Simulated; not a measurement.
# Tl2Na2, a composed functional: a self-consistent calculation at fixed positions

Program: an electronic-structure code (development build), plane waves with its own PAW datasets. The cell is a known structure type with other elements put in, at an estimated volume, with no exact symmetry. It was generated, and needn't be a real material.

## Input

Lengths are in Å, energies in eV and positions fractional. Keys for the starting density, mixing and convergence are left out.

```yaml
crystal:
  lattice:
    - [0.01314774, 3.66124966, 3.63098045]
    - [3.64858256, 7.579e-05, 3.6440534]
    - [3.63087874, 3.65661779, 0.01777961]
  atoms:
    - { symbol: Tl, position: [0.520657, 0.505975, 0.494423] }
    - { symbol: Tl, position: [0.764422, 0.754485, 0.740567] }
    - { symbol: Na, position: [0.986609, 0.98228, 0.005391] }
    - { symbol: Na, position: [0.251407, 0.273669, 0.248548] }
kpoints:
  mp_grid: { grid: [4, 4, 4], shift: [0.5, 0.0, 0.0] }
magnetization:
  spin_polarized: false
scf:
  occupations: { method: fermi_dirac, width: 0.1139 }
  lower_state_search: "off"
hamiltonian:
  pseudopotentials: { kind: paw }
  xc:
    exchange: { pbe: { weight: 1.0, kappa: 1.039, mu: 0.1566 } }
    correlation: pbe
basis:
  ecutwfc: 420
```

## Result

- Free energy: -25640.8860 eV per cell, -6410.2215 eV per atom (its zero depends on the PAW datasets)
- Energy extrapolated to zero smearing: -25640.8600 eV per cell
- Valence electrons: 44
- k-points at the start of the run: 32
- Spin: not polarised

Electrons near each atom are the smooth valence density's integral over a sphere (radii in Å: Tl 1.40, Na 1.40). The spheres may overlap, only waves up to 11 Å⁻¹ are summed, and the values aren't ionic charges.

| Atom | Electrons |
|---|---|
| Tl 1 | 11.34 |
| Tl 2 | 11.34 |
| Na 3 | 8.33 |
| Na 4 | 8.32 |

Long-wave Fourier components of the smooth valence density, as its integral over the cell times exp(-iG·r), in electrons:

| h k l | d, Å | Re | Im |
|---|---|---|---|
| 1 1 1 | 4.215 | -1.27 | 0.55 |
| 0 1 0 | 4.215 | -2.68 | 3.05 |
| 1 0 0 | 4.195 | -0.95 | 3.56 |
| 0 0 1 | 4.188 | -2.25 | 1.18 |
| 1 0 1 | 3.659 | -0.04 | -0.18 |
| 0 1 1 | 3.633 | 0.05 | 1.27 |
| 1 1 0 | 3.628 | -0.11 | 2.10 |
| 1 -1 0 | 2.580 | 23.7 | -0.19 |
| 1 2 1 | 2.578 | 23.2 | -1.60 |
| 2 1 1 | 2.578 | 23.3 | -1.79 |
| 1 1 2 | 2.576 | 23.6 | -0.62 |
| 0 1 -1 | 2.575 | 23.5 | -0.98 |
| 1 0 -1 | 2.557 | 23.4 | -1.15 |
| 2 1 2 | 2.205 | 0.78 | 1.03 |

This state isn't known to be the ground state.
